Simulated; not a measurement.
# IAs4S6Ba, a composed functional: a self-consistent calculation at fixed positions

Program: an electronic-structure code (development build), plane waves with its own PAW datasets. The cell is a known structure type with other elements put in, at an estimated volume. It was generated, and needn't be a real material.

## Input

Lengths are in Å, energies in eV and positions fractional. Keys for the starting density, mixing and convergence are left out.

```yaml
crystal:
  lattice:
    - [2.892519, 5.009986, 0.0]
    - [-2.892519, 5.009986, 0.0]
    - [0.0, 0.0, 10.051916]
  atoms:
    - { symbol: I, position: [0.0, 0.0, 0.0] }
    - { symbol: As, position: [0.3333, 0.3334, 0.215] }
    - { symbol: As, position: [0.6666, 0.6667, 0.215] }
    - { symbol: As, position: [0.3333, 0.3334, 0.785] }
    - { symbol: As, position: [0.6667, 0.6667, 0.785] }
    - { symbol: S, position: [0.5, 0.5, 0.323] }
    - { symbol: S, position: [0.5, 0.0, 0.323] }
    - { symbol: S, position: [0.0, 0.5, 0.323] }
    - { symbol: S, position: [0.0, 0.5, 0.677] }
    - { symbol: S, position: [0.5, 0.0, 0.677] }
    - { symbol: S, position: [0.5, 0.5, 0.677] }
    - { symbol: Ba, position: [0.0, 0.0, 0.5] }
kpoints:
  mp_grid: { grid: [4, 4, 2], shift: [0.0, 0.0, 0.5] }
magnetization:
  spin_polarized: false
scf:
  occupations: { method: fermi_dirac }
  lower_state_search: "off"
hamiltonian:
  pseudopotentials: { kind: paw }
  xc: { exchange: { b88: 0.13, slater: 0.87 }, correlation: pbe }
basis:
  ecutwfc: 420
```

## Result

- Free energy: -37245.0597 eV per cell, -3103.7550 eV per atom (its zero depends on the PAW datasets)
- Energy extrapolated to zero smearing: -37245.0224 eV per cell
- Valence electrons: 123
- k-points at the start of the run: 10
- Spin: not polarised

Electrons near each atom are the smooth valence density's integral over a sphere (radii in Å: I 1.40, As 1.40, S 1.32, Ba 1.40). The spheres may overlap, only waves up to 11 Å⁻¹ are summed, and the values aren't ionic charges.

| Atom | Electrons |
|---|---|
| I 1 | 14.97 |
| As 2 | 15.21 |
| As 3 | 15.21 |
| As 4 | 15.21 |
| As 5 | 15.21 |
| S 6 | 5.98 |
| S 7 | 5.98 |
| S 8 | 5.98 |
| S 9 | 5.98 |
| S 10 | 5.98 |
| S 11 | 5.98 |
| Ba 12 | 7.30 |

Long-wave Fourier components of the smooth valence density, as its integral over the cell times exp(-iG·r), in electrons:

| h k l | d, Å | Re | Im |
|---|---|---|---|
| 0 0 1 | 10.052 | 5.16 | 0.00 |
| 0 0 2 | 5.026 | -41.5 | 0.00 |
| 0 1 0 | 5.010 | -13.8 | 0.01 |
| 1 1 0 | 5.010 | -13.8 | 0.00 |
| 1 0 0 | 5.010 | -13.8 | 0.00 |
| 0 1 1 | 4.484 | 5.69 | 0.00 |
| 0 1 -1 | 4.484 | 5.69 | 0.00 |
| 1 1 1 | 4.484 | 5.68 | -0.01 |
| 1 1 -1 | 4.484 | 5.69 | 0.01 |
| 1 0 1 | 4.484 | 5.68 | 0.01 |
| 1 0 -1 | 4.484 | 5.69 | -0.01 |
| 0 1 2 | 3.548 | 39.7 | -0.01 |
| 0 1 -2 | 3.548 | 39.7 | -0.01 |
| 1 1 2 | 3.548 | 39.7 | -0.01 |

This state isn't known to be the ground state.
